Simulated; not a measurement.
# Ag2AsKN4, a composed functional: a self-consistent calculation at fixed positions

Program: an electronic-structure code (development build), plane waves with its own PAW datasets. The cell is a known structure type with other elements put in, at an estimated volume. It was generated, and needn't be a real material.

## Input

Lengths are in Å, energies in eV and positions fractional. Keys for the starting density, mixing and convergence are left out.

```yaml
crystal:
  lattice:
    - [-2.936904, 2.936904, 3.52311]
    - [2.936904, -2.936904, 3.52311]
    - [2.936904, 2.936904, -3.52311]
  atoms:
    - { symbol: Ag, position: [0.25, 0.75, 0.5] }
    - { symbol: Ag, position: [0.75, 0.25, 0.5] }
    - { symbol: As, position: [0.0, 0.0, 0.0] }
    - { symbol: K, position: [0.5, 0.5, 0.0] }
    - { symbol: "N", position: [0.0315, 0.6965, 0.0] }
    - { symbol: "N", position: [0.3035, 0.3035, 0.335] }
    - { symbol: "N", position: [0.6965, 0.0315, 0.0] }
    - { symbol: "N", position: [0.9685, 0.9685, 0.665] }
kpoints:
  mp_grid: { grid: [2, 2, 3], shift: [0, 0, 0] }
magnetization:
  spin_polarized: false
scf:
  occupations: { method: cold, width: 0.0501 }
hamiltonian:
  pseudopotentials: { kind: paw }
  xc:
    exchange: pbe
    correlation: pbe
    exx: { coeff: 0.142, omega: 0.337 }
basis:
  ecutwfc: 420
```

## Result

The hybrid ran on the mesh above. Its free energy and density were then corrected to a 4×4×4 mesh, by adding the change that a PBE run showed between the two meshes.

- Free energy: -23106.0106 eV per cell, -2888.2513 eV per atom (its zero depends on the PAW datasets)
- Valence electrons: 82
- k-points at the start of the run: 6
- Spin: not polarised

Electrons near each atom are the smooth valence density's integral over a sphere (radii in Å: Ag 1.40, As 1.40, K 1.40, N 1.02). The spheres may overlap, only waves up to 11 Å⁻¹ are summed, and the values aren't ionic charges.

| Atom | Electrons |
|---|---|
| Ag 1 | 17.91 |
| Ag 2 | 17.91 |
| As 3 | 16.85 |
| K 4 | 7.89 |
| N 5 | 4.86 |
| N 6 | 4.86 |
| N 7 | 4.86 |
| N 8 | 4.86 |

Long-wave Fourier components of the smooth valence density, as its integral over the cell times exp(-iG·r), in electrons:

| h k l | d, Å | Re | Im |
|---|---|---|---|
| 0 1 0 | 4.512 | 10.9 | 0.00 |
| 0 1 -1 | 4.512 | 10.9 | 0.00 |
| 1 0 0 | 4.512 | 10.9 | 0.00 |
| 1 0 -1 | 4.512 | 10.9 | 0.00 |
| 0 0 1 | 4.153 | -7.98 | 0.00 |
| 1 -1 0 | 4.153 | -7.98 | 0.00 |
| 1 1 -1 | 3.523 | -13.4 | 0.01 |
| 1 -1 1 | 2.937 | 32.6 | 0.00 |
| 1 -1 -1 | 2.937 | 32.6 | 0.00 |
| 0 2 -1 | 2.687 | 36.4 | -9.26 |
| 1 1 0 | 2.687 | 36.4 | 9.26 |
| 1 1 -2 | 2.687 | 36.4 | 9.26 |
| 2 0 -1 | 2.687 | 36.4 | -9.26 |
| 0 1 1 | 2.461 | 2.73 | 6.25 |

This state isn't known to be the ground state.
